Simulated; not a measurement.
# S6P2Hg2, PBE: a self-consistent calculation at fixed positions

Program: an electronic-structure code (development build), plane waves with its own PAW datasets. The cell is a slab in vacuum. It was generated, and needn't be a real material.

## Input

Lengths are in Å, energies in eV and positions fractional. Keys for the starting density, mixing and convergence are left out.

```yaml
crystal:
  lattice:
    - [6.186222, 0.0, 0.0]
    - [-2.927, 5.413919, 0.0]
    - [0.0, 0.0, 21.84013077]
  atoms:
    - { symbol: S, position: [0.687304, 0.034691, 0.54829453] }
    - { symbol: S, position: [0.767181, 0.541538, 0.43929113] }
    - { symbol: S, position: [0.169908, 0.163679, 0.42372395] }
    - { symbol: S, position: [0.319322, 0.444318, 0.58548701] }
    - { symbol: S, position: [0.104083, 0.827338, 0.58151654] }
    - { symbol: S, position: [0.423092, 0.829879, 0.41028016] }
    - { symbol: P, position: [0.053808, 0.113427, 0.59528285] }
    - { symbol: P, position: [0.4624, 0.50794, 0.38919181] }
    - { symbol: Hg, position: [0.807837, 0.226951, 0.39402871] }
    - { symbol: Hg, position: [0.647056, 0.391532, 0.61080819] }
kpoints:
  mp_grid: { grid: [4, 4, 1], shift: [0.0, 0.5, 0.0] }
magnetization:
  spin_polarized: false
scf:
  occupations: { method: fermi_dirac, width: 0.0365 }
  lower_state_search: "off"
hamiltonian:
  pseudopotentials: { kind: paw }
  xc: pbe
efield:
  axis: 3
  dipole_correction: true
basis:
  ecutwfc: 420
```

## Result

- Free energy: -34548.3411 eV per cell, -3454.8341 eV per atom (its zero depends on the PAW datasets)
- Energy extrapolated to zero smearing: -34548.3353 eV per cell
- Valence electrons: 86
- k-points at the start of the run: 8
- Spin: not polarised

Electrons near each atom are the smooth valence density's integral over a sphere (radii in Å: S 1.32, P 1.39, Hg 1.40). The spheres may overlap, only waves up to 11 Å⁻¹ are summed, and the values aren't ionic charges.

| Atom | Electrons |
|---|---|
| S 1 | 5.07 |
| S 2 | 5.45 |
| S 3 | 5.26 |
| S 4 | 5.63 |
| S 5 | 5.40 |
| S 6 | 5.27 |
| P 7 | 5.25 |
| P 8 | 4.80 |
| Hg 9 | 18.68 |
| Hg 10 | 18.57 |

Long-wave Fourier components of the smooth valence density, as its integral over the cell times exp(-iG·r), in electrons:

| h k l | d, Å | Re | Im |
|---|---|---|---|
| 0 0 1 | 21.840 | -70.2 | -0.35 |
| 0 0 2 | 10.920 | 30.5 | 0.68 |
| 0 0 3 | 7.280 | 14.1 | -0.95 |
| 0 0 4 | 5.460 | -44.5 | 1.05 |
| 1 0 0 | 5.442 | -5.69 | 23.0 |
| 0 1 0 | 5.414 | -8.97 | -26.7 |
| 1 -1 0 | 5.300 | -7.38 | -6.11 |
| 1 0 1 | 5.280 | 6.24 | -22.9 |
| 1 0 -1 | 5.280 | 1.98 | -13.0 |
| 0 1 1 | 5.255 | 4.04 | 14.1 |
| 0 1 -1 | 5.255 | 8.42 | 27.2 |
| 1 -1 1 | 5.151 | 20.3 | 12.9 |
| 1 -1 -1 | 5.151 | -8.89 | -3.96 |
| 1 0 2 | 4.871 | -4.07 | 13.2 |

This state isn't known to be the ground state.
